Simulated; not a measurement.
# S4N4C4Ca2, r2SCAN: a self-consistent calculation at fixed positions

Program: an electronic-structure code (development build), plane waves with its own PAW datasets. The cell is a slab in vacuum. It was generated, and needn't be a real material.

## Input

Lengths are in Å, energies in eV and positions fractional. Keys for the starting density, mixing and convergence are left out.

```yaml
crystal:
  lattice:
    - [7.881859, 0.0, 0.0]
    - [0.01038, -9.718885, 0.0]
    - [0.0, 0.0, 19.70845707]
  atoms:
    - { symbol: S, position: [0.317007, 0.126771, 0.50460876] }
    - { symbol: S, position: [0.172755, 0.532201, 0.50426815] }
    - { symbol: S, position: [0.66818, 0.531698, 0.54302211] }
    - { symbol: S, position: [0.816496, 0.127894, 0.54241133] }
    - { symbol: "N", position: [0.553683, 0.380124, 0.43128693] }
    - { symbol: "N", position: [0.952587, 0.268786, 0.43140168] }
    - { symbol: "N", position: [0.450333, 0.767214, 0.45379694] }
    - { symbol: "N", position: [0.048342, 0.879262, 0.45311427] }
    - { symbol: C, position: [0.595876, 0.442257, 0.4771109] }
    - { symbol: C, position: [0.891581, 0.209654, 0.47882847] }
    - { symbol: C, position: [0.388886, 0.214105, 0.56871307] }
    - { symbol: C, position: [0.089761, 0.446939, 0.56828894] }
    - { symbol: Ca, position: [0.239772, 0.831742, 0.55239359] }
    - { symbol: Ca, position: [0.739901, 0.826137, 0.49254581] }
kpoints:
  mp_grid: { grid: [3, 2, 1], shift: [0.0, 0.0, 0.0] }
magnetization:
  spin_polarized: false
scf:
  occupations: { method: fermi_dirac, width: 0.0606 }
  lower_state_search: "off"
hamiltonian:
  pseudopotentials: { kind: paw }
  xc: r2scan
efield:
  axis: 3
  dipole_correction: true
basis:
  ecutwfc: 500
```

## Result

- Free energy: -9795.5032 eV per cell, -699.6788 eV per atom (its zero depends on the PAW datasets)
- Energy extrapolated to zero smearing: -9795.4376 eV per cell
- Valence electrons: 80
- k-points at the start of the run: 4
- Spin: not polarised

Electrons near each atom are the smooth valence density's integral over a sphere (radii in Å: S 1.32, N 1.02, C 1.06, Ca 1.40). The spheres may overlap, only waves up to 11 Å⁻¹ are summed, and the values aren't ionic charges.

| Atom | Electrons |
|---|---|
| S 1 | 5.51 |
| S 2 | 5.47 |
| S 3 | 5.54 |
| S 4 | 5.67 |
| N 5 | 5.32 |
| N 6 | 5.15 |
| N 7 | 4.27 |
| N 8 | 4.27 |
| C 9 | 4.96 |
| C 10 | 4.83 |
| C 11 | 3.50 |
| C 12 | 3.46 |
| Ca 13 | 8.33 |
| Ca 14 | 8.30 |

Long-wave Fourier components of the smooth valence density, as the integral over the cell of the density times exp(-iG·r), in electrons:

| h k l | d, Å | Re | Im |
|---|---|---|---|
| 0 0 1 | 19.709 | -75.6 | 1.01 |
| 0 0 2 | 9.854 | 63.5 | -1.64 |
| 0 1 0 | 9.719 | -0.14 | -0.11 |
| 0 1 1 | 8.717 | -0.98 | -0.23 |
| 0 1 -1 | 8.717 | 0.47 | -1.04 |
| 1 0 0 | 7.882 | 0.04 | 0.27 |
| 1 0 1 | 7.318 | 3.56 | -0.38 |
| 1 0 -1 | 7.318 | -3.57 | -0.74 |
| 0 1 2 | 6.920 | 2.57 | 1.80 |
| 0 1 -2 | 6.920 | -0.02 | 3.30 |
| 0 0 3 | 6.569 | -46.6 | 1.66 |
| 1 0 2 | 6.155 | -6.48 | 1.01 |
| 1 0 -2 | 6.155 | 6.30 | 1.69 |
| 1 1 0 | 6.125 | 10.5 | -5.55 |

This state isn't known to be the ground state.
